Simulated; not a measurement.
# RhMn, PBE: a self-consistent calculation at fixed positions

Program: an electronic-structure code (development build), plane waves with its own PAW datasets. The cell is a known structure type with other elements put in, at an estimated volume. It was generated, and needn't be a real material.

## Input

Lengths are in Å, energies in eV and positions fractional. Keys for the starting density, mixing and convergence are left out.

```yaml
crystal:
  lattice:
    - [2.988066, 0.0, 0.0]
    - [0.0, 2.988066, 0.0]
    - [0.0, 0.0, 2.988066]
  atoms:
    - { symbol: Rh, position: [0.0, 0.0, 0.0] }
    - { symbol: Mn, position: [0.5, 0.5, 0.5] }
kpoints:
  mp_grid: { grid: [6, 6, 6], shift: [0.0, 0.0, 0.0] }
magnetization:
  spin_polarized: false
scf:
  occupations: { method: fermi_dirac }
  lower_state_search: "off"
hamiltonian:
  pseudopotentials: { kind: paw }
  xc: pbe
basis:
  ecutwfc: 420
```

## Result

- Free energy: -10301.0084 eV per cell, -5150.5042 eV per atom (its zero depends on the PAW datasets)
- Energy extrapolated to zero smearing: -10300.9102 eV per cell
- Valence electrons: 32
- k-points at the start of the run: 20
- Spin: not polarised

Electrons near each atom are the smooth valence density's integral over a sphere (radii in Å: Rh 1.40, Mn 1.40). The spheres may overlap, only waves up to 11 Å⁻¹ are summed, and the values aren't ionic charges.

| Atom | Electrons |
|---|---|
| Rh 1 | 16.40 |
| Mn 2 | 14.73 |

Long-wave Fourier components of the smooth valence density, as its integral over the cell times exp(-iG·r), in electrons:

| h k l | d, Å | Re | Im |
|---|---|---|---|
| 0 0 1 | 2.988 | 0.28 | 0.00 |
| 0 1 0 | 2.988 | 0.28 | 0.00 |
| 1 0 0 | 2.988 | 0.28 | 0.00 |
| 0 1 1 | 2.113 | 15.1 | 0.00 |
| 0 1 -1 | 2.113 | 15.1 | 0.00 |
| 1 0 1 | 2.113 | 15.1 | 0.00 |
| 1 0 -1 | 2.113 | 15.1 | 0.00 |
| 1 1 0 | 2.113 | 15.1 | 0.00 |
| 1 -1 0 | 2.113 | 15.1 | 0.00 |
| 1 1 1 | 1.725 | -1.18 | 0.00 |
| 1 1 -1 | 1.725 | -1.18 | 0.00 |
| 1 -1 1 | 1.725 | -1.18 | 0.00 |
| 1 -1 -1 | 1.725 | -1.18 | 0.00 |
| 0 0 2 | 1.494 | 8.89 | 0.00 |

This state isn't known to be the ground state.
